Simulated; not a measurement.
# NbN, BLYP: a self-consistent calculation at fixed positions

Program: an electronic-structure code (development build), plane waves with its own PAW datasets. The cell matches entry 1537803 of the Crystallography Open Database, at 1.028 times its volume per atom.

## Input

Lengths are in Å, energies in eV and positions fractional. Keys for the starting density, mixing and convergence are left out.

```yaml
crystal:
  lattice:
    - [0.0, 2.20735353, 2.20735353]
    - [2.20735353, 0.0, 2.20735353]
    - [2.20735353, 2.20735353, 0.0]
  atoms:
    - { symbol: Nb, position: [0.5, 0.5, 0.5] }
    - { symbol: "N", position: [0.0, 0.0, 0.0] }
kpoints:
  mp_grid: { grid: [7, 7, 7], shift: [0.0, 0.0, 0.0] }
magnetization:
  spin_polarized: false
scf:
  occupations: { method: methfessel_paxton, width: 0.0161 }
  lower_state_search: "off"
hamiltonian:
  pseudopotentials: { kind: paw }
  xc: blyp
basis:
  ecutwfc: 420
```

## Result

- Free energy: -4952.3214 eV per cell, -2476.1607 eV per atom (its zero depends on the PAW datasets)
- Energy extrapolated to zero smearing: -4952.3213 eV per cell
- Valence electrons: 18
- k-points at the start of the run: 20
- Spin: not polarised

Electrons near each atom are the smooth valence density's integral over a sphere (radii in Å: Nb 1.40, N 1.02). The spheres may overlap, only waves up to 11 Å⁻¹ are summed, and the values aren't ionic charges.

| Atom | Electrons |
|---|---|
| Nb 1 | 11.72 |
| N 2 | 5.11 |

Long-wave Fourier components of the smooth valence density, as its integral over the cell times exp(-iG·r), in electrons:

| h k l | d, Å | Re | Im |
|---|---|---|---|
| 0 0 1 | 2.549 | -2.59 | 0.00 |
| 0 1 0 | 2.549 | -2.59 | 0.00 |
| 1 0 0 | 2.549 | -2.59 | 0.00 |
| 1 1 1 | 2.549 | -2.59 | 0.00 |
| 0 1 1 | 2.207 | 6.94 | 0.00 |
| 1 0 1 | 2.207 | 6.94 | 0.00 |
| 1 1 0 | 2.207 | 6.94 | 0.00 |
| 0 1 -1 | 1.561 | 3.23 | 0.00 |
| 1 0 -1 | 1.561 | 3.23 | 0.00 |
| 1 1 2 | 1.561 | 3.23 | 0.00 |
| 1 -1 0 | 1.561 | 3.23 | 0.00 |
| 1 2 1 | 1.561 | 3.23 | 0.00 |
| 2 1 1 | 1.561 | 3.23 | 0.00 |
| 0 1 2 | 1.331 | -0.42 | 0.00 |

This state isn't known to be the ground state.
